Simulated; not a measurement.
# YRu2Ge2, r2SCAN: a self-consistent calculation at fixed positions

Program: an electronic-structure code (development build), plane waves with its own PAW datasets. The cell is strained, with displaced atoms. It was generated, and needn't be a real material.

## Input

Lengths are in Å, energies in eV and positions fractional. Keys for the starting density, mixing and convergence are left out.

```yaml
crystal:
  lattice:
    - [0.137496, 4.09316, -0.012679]
    - [4.101202, 0.137496, -0.07361]
    - [2.205042, 2.130089, -4.946328]
  atoms:
    - { symbol: "Y", position: [0.002339, 0.992912, 0.989059] }
    - { symbol: Ru, position: [0.743074, 0.230687, 0.519443] }
    - { symbol: Ru, position: [0.26325, 0.741773, 0.495191] }
    - { symbol: Ge, position: [0.356874, 0.374839, 0.262141] }
    - { symbol: Ge, position: [0.602984, 0.624504, 0.751371] }
kpoints:
  mp_grid: { grid: [5, 5, 4], shift: [0.5, 0.5, 0.0] }
magnetization:
  spin_polarized: false
scf:
  occupations: { method: fermi_dirac, width: 0.0162 }
  lower_state_search: "off"
hamiltonian:
  pseudopotentials: { kind: paw }
  xc: r2scan
basis:
  ecutwfc: 500
```

## Result

- Free energy: -24249.8684 eV per cell, -4849.9737 eV per atom (its zero depends on the PAW datasets)
- Energy extrapolated to zero smearing: -24249.8668 eV per cell
- Valence electrons: 71
- k-points at the start of the run: 51
- Spin: not polarised

Electrons near each atom are the smooth valence density's integral over a sphere (radii in Å: Y 1.40, Ru 1.40, Ge 1.40). The spheres may overlap, only waves up to 11 Å⁻¹ are summed, and the values aren't ionic charges.

| Atom | Electrons |
|---|---|
| Y 1 | 8.89 |
| Ru 2 | 15.59 |
| Ru 3 | 15.58 |
| Ge 4 | 13.75 |
| Ge 5 | 13.81 |

Long-wave Fourier components of the smooth valence density, as its integral over the cell times exp(-iG·r), in electrons:

| h k l | d, Å | Re | Im |
|---|---|---|---|
| 0 0 1 | 4.901 | -19.1 | 1.80 |
| 0 1 1 | 3.825 | -7.31 | 1.40 |
| 1 0 1 | 3.777 | -8.35 | -0.85 |
| 1 0 0 | 3.766 | -10.4 | -2.03 |
| 0 1 0 | 3.730 | -7.99 | 0.33 |
| 1 1 1 | 2.993 | 5.07 | 1.79 |
| 1 -1 0 | 2.800 | 5.23 | 3.99 |
| 0 1 2 | 2.598 | 15.7 | -0.31 |
| 1 1 2 | 2.588 | 19.5 | 0.22 |
| 1 0 2 | 2.557 | 19.0 | 0.90 |
| 1 0 -1 | 2.546 | 18.9 | 1.83 |
| 1 1 0 | 2.522 | 20.4 | 1.23 |
| 0 1 -1 | 2.511 | 15.0 | 0.22 |
| 1 -1 -1 | 2.453 | 19.0 | -1.52 |

This state isn't known to be the ground state.
